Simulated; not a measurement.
# CaTiO3, a composed functional: a self-consistent calculation at fixed positions

Program: an electronic-structure code (development build), plane waves with its own PAW datasets. The cell matches entry 1011211 of the Crystallography Open Database, at 1.042 times its volume per atom.

## Input

Lengths are in Å, energies in eV and positions fractional. Keys for the starting density, mixing and convergence are left out.

```yaml
crystal:
  lattice:
    - [3.84780214, 0.0, 0.0]
    - [0.0, 3.84780214, 0.0]
    - [0.0, 0.0, 3.84780214]
  atoms:
    - { symbol: Ca, position: [0.0, 0.0, 0.0] }
    - { symbol: Ti, position: [0.5, 0.5, 0.5], spin: 1.0 }
    - { symbol: O, position: [0.5, 0.5, 0.0] }
    - { symbol: O, position: [0.0, 0.5, 0.5] }
    - { symbol: O, position: [0.5, 0.0, 0.5] }
kpoints:
  mp_grid: { grid: [3, 3, 3], shift: [0, 0, 0] }
magnetization:
  spin_polarized: true
scf:
  occupations: { method: fermi_dirac }
hamiltonian:
  pseudopotentials: { kind: paw }
  xc:
    exchange: pbe
    correlation: pbe
    exx: { coeff: 0.321, omega: 0.316 }
basis:
  ecutwfc: 420
```

## Result

The hybrid ran on the mesh above. Its free energy and density were then corrected to a 5×5×5 mesh, by adding the change that a PBE run showed between the two meshes.

- Free energy: -6026.7379 eV per cell, -1205.3476 eV per atom (its zero depends on the PAW datasets)
- Valence electrons: 40
- k-points at the start of the run: 4
- Spin: collinear, with every site's spin moment under 0.01 μB

Electrons near each atom are the smooth valence density's integral over a sphere (radii in Å: Ca 1.40, Ti 1.40, O 0.95). The spheres may overlap, only waves up to 11 Å⁻¹ are summed, and the values aren't ionic charges.

| Atom | Electrons |
|---|---|
| Ca 1 | 8.31 |
| Ti 2 | 12.23 |
| O 3 | 5.81 |
| O 4 | 5.81 |
| O 5 | 5.81 |

Long-wave Fourier components of the smooth valence density, as its integral over the cell times exp(-iG·r), in electrons:

| h k l | d, Å | Re | Im |
|---|---|---|---|
| 0 0 1 | 3.848 | -6.87 | 0.00 |
| 0 1 0 | 3.848 | -6.87 | 0.00 |
| 1 0 0 | 3.848 | -6.87 | 0.00 |
| 0 1 1 | 2.721 | 7.37 | 0.00 |
| 0 1 -1 | 2.721 | 7.37 | 0.00 |
| 1 0 1 | 2.721 | 7.37 | 0.00 |
| 1 0 -1 | 2.721 | 7.37 | 0.00 |
| 1 1 0 | 2.721 | 7.37 | 0.00 |
| 1 -1 0 | 2.721 | 7.37 | 0.00 |
| 1 1 1 | 2.221 | 9.29 | 0.00 |
| 1 1 -1 | 2.221 | 9.29 | 0.00 |
| 1 -1 1 | 2.221 | 9.29 | 0.00 |
| 1 -1 -1 | 2.221 | 9.29 | 0.00 |
| 0 0 2 | 1.924 | 16.5 | 0.00 |

This state isn't known to be the ground state.
